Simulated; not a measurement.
# CePb3, PBE: a self-consistent calculation at fixed positions

Program: an electronic-structure code (development build), plane waves with its own PAW datasets. The cell is a known structure type with other elements put in, then strained and with its atoms displaced. It was generated, and needn't be a real material.

## Input

Lengths are in Å, energies in eV and positions fractional. Keys for the starting density, mixing and convergence are left out.

```yaml
crystal:
  lattice:
    - [4.885097, -0.027196, -0.049324]
    - [-0.027196, 4.966158, -0.012635]
    - [-0.049324, -0.012635, 4.965633]
  atoms:
    - { symbol: Ce, position: [0.99449, 0.027449, 0.007261] }
    - { symbol: Pb, position: [0.022996, 0.48766, 0.53542] }
    - { symbol: Pb, position: [0.480197, 0.029697, 0.490981] }
    - { symbol: Pb, position: [0.522076, 0.524658, 0.043001] }
kpoints:
  mp_grid: { grid: [4, 4, 4], shift: [0.0, 0.5, 0.0] }
magnetization:
  spin_polarized: false
scf:
  occupations: { method: fermi_dirac }
  lower_state_search: "off"
hamiltonian:
  pseudopotentials: { kind: paw }
  xc: pbe
basis:
  ecutwfc: 420
```

## Result

- Free energy: -42296.1504 eV per cell, -10574.0376 eV per atom (its zero depends on the PAW datasets)
- Energy extrapolated to zero smearing: -42296.0256 eV per cell
- Valence electrons: 54
- k-points at the start of the run: 32
- Spin: not polarised

Electrons near each atom are the smooth valence density's integral over a sphere (radii in Å: Ce 1.40, Pb 1.40). The spheres may overlap, only waves up to 11 Å⁻¹ are summed, and the values aren't ionic charges.

| Atom | Electrons |
|---|---|
| Ce 1 | 9.31 |
| Pb 2 | 12.05 |
| Pb 3 | 12.06 |
| Pb 4 | 12.04 |

Long-wave Fourier components of the smooth valence density, as its integral over the cell times exp(-iG·r), in electrons:

| h k l | d, Å | Re | Im |
|---|---|---|---|
| 0 1 0 | 4.966 | -2.85 | -2.58 |
| 0 0 1 | 4.965 | -2.82 | -1.48 |
| 1 0 0 | 4.884 | -2.65 | -1.11 |
| 0 1 -1 | 3.520 | -3.11 | 2.91 |
| 1 0 -1 | 3.517 | -2.90 | -0.77 |
| 0 1 1 | 3.502 | -2.37 | 2.19 |
| 1 -1 0 | 3.502 | -2.50 | 0.59 |
| 1 1 0 | 3.463 | -3.39 | -2.16 |
| 1 0 1 | 3.447 | -1.87 | 7.92 |
| 1 -1 -1 | 2.876 | 25.0 | 4.88 |
| 1 1 -1 | 2.865 | 25.3 | -0.30 |
| 1 -1 1 | 2.847 | 23.8 | -1.60 |
| 1 1 1 | 2.817 | 23.5 | -6.49 |
| 0 2 0 | 2.483 | 20.0 | -4.15 |

This state isn't known to be the ground state.
